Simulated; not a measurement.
# TlSe2Lu2, r2SCAN: a self-consistent calculation at fixed positions

Program: an electronic-structure code (development build), plane waves with its own PAW datasets. The cell is a known structure type with other elements put in, at an estimated volume. It was generated, and needn't be a real material.

## Input

Lengths are in Å, energies in eV and positions fractional. Keys for the starting density, mixing and convergence are left out.

```yaml
crystal:
  lattice:
    - [0.0, 4.132637, 0.0]
    - [4.132637, 0.0, 0.0]
    - [2.066318, 2.066318, -7.248402]
  atoms:
    - { symbol: Tl, position: [0.0, 0.0, 0.0] }
    - { symbol: Se, position: [0.3537, 0.3537, 0.2926] }
    - { symbol: Se, position: [0.6463, 0.6463, 0.7074] }
    - { symbol: Lu, position: [0.75, 0.25, 0.5] }
    - { symbol: Lu, position: [0.25, 0.75, 0.5] }
kpoints:
  mp_grid: { grid: [5, 5, 3], shift: [0.5, 0.5, 0.0] }
magnetization:
  spin_polarized: false
scf:
  occupations: { method: methfessel_paxton, width: 0.1102 }
  lower_state_search: "off"
hamiltonian:
  pseudopotentials: { kind: paw }
  xc: r2scan
basis:
  ecutwfc: 500
```

## Result

- Free energy: -51904.5757 eV per cell, -10380.9151 eV per atom (its zero depends on the PAW datasets)
- Energy extrapolated to zero smearing: -51904.5762 eV per cell
- Valence electrons: 95
- k-points at the start of the run: 24
- Spin: not polarised

Electrons near each atom are the smooth valence density's integral over a sphere (radii in Å: Tl 1.40, Se 1.40, Lu 1.40). The spheres may overlap, only waves up to 11 Å⁻¹ are summed, and the values aren't ionic charges.

| Atom | Electrons |
|---|---|
| Tl 1 | 11.14 |
| Se 2 | 15.46 |
| Se 3 | 15.46 |
| Lu 4 | 23.50 |
| Lu 5 | 23.50 |

Long-wave Fourier components of the smooth valence density, as its integral over the cell times exp(-iG·r), in electrons:

| h k l | d, Å | Re | Im |
|---|---|---|---|
| 0 0 1 | 7.248 | -42.7 | 0.00 |
| 0 1 0 | 3.974 | -6.57 | 0.00 |
| 0 1 1 | 3.974 | -6.57 | 0.00 |
| 1 0 0 | 3.974 | -6.57 | 0.00 |
| 1 0 1 | 3.974 | -6.57 | 0.00 |
| 0 0 2 | 3.624 | 25.4 | 0.00 |
| 0 1 2 | 3.141 | 28.1 | 0.00 |
| 1 0 2 | 3.141 | 28.1 | 0.00 |
| 0 1 -1 | 3.141 | 28.1 | 0.00 |
| 1 0 -1 | 3.141 | 28.1 | 0.00 |
| 1 1 1 | 2.922 | -5.51 | 0.00 |
| 1 -1 0 | 2.922 | -5.54 | 0.00 |
| 1 1 2 | 2.710 | 33.1 | 0.00 |
| 1 1 0 | 2.710 | 33.1 | 0.00 |

This state isn't known to be the ground state.
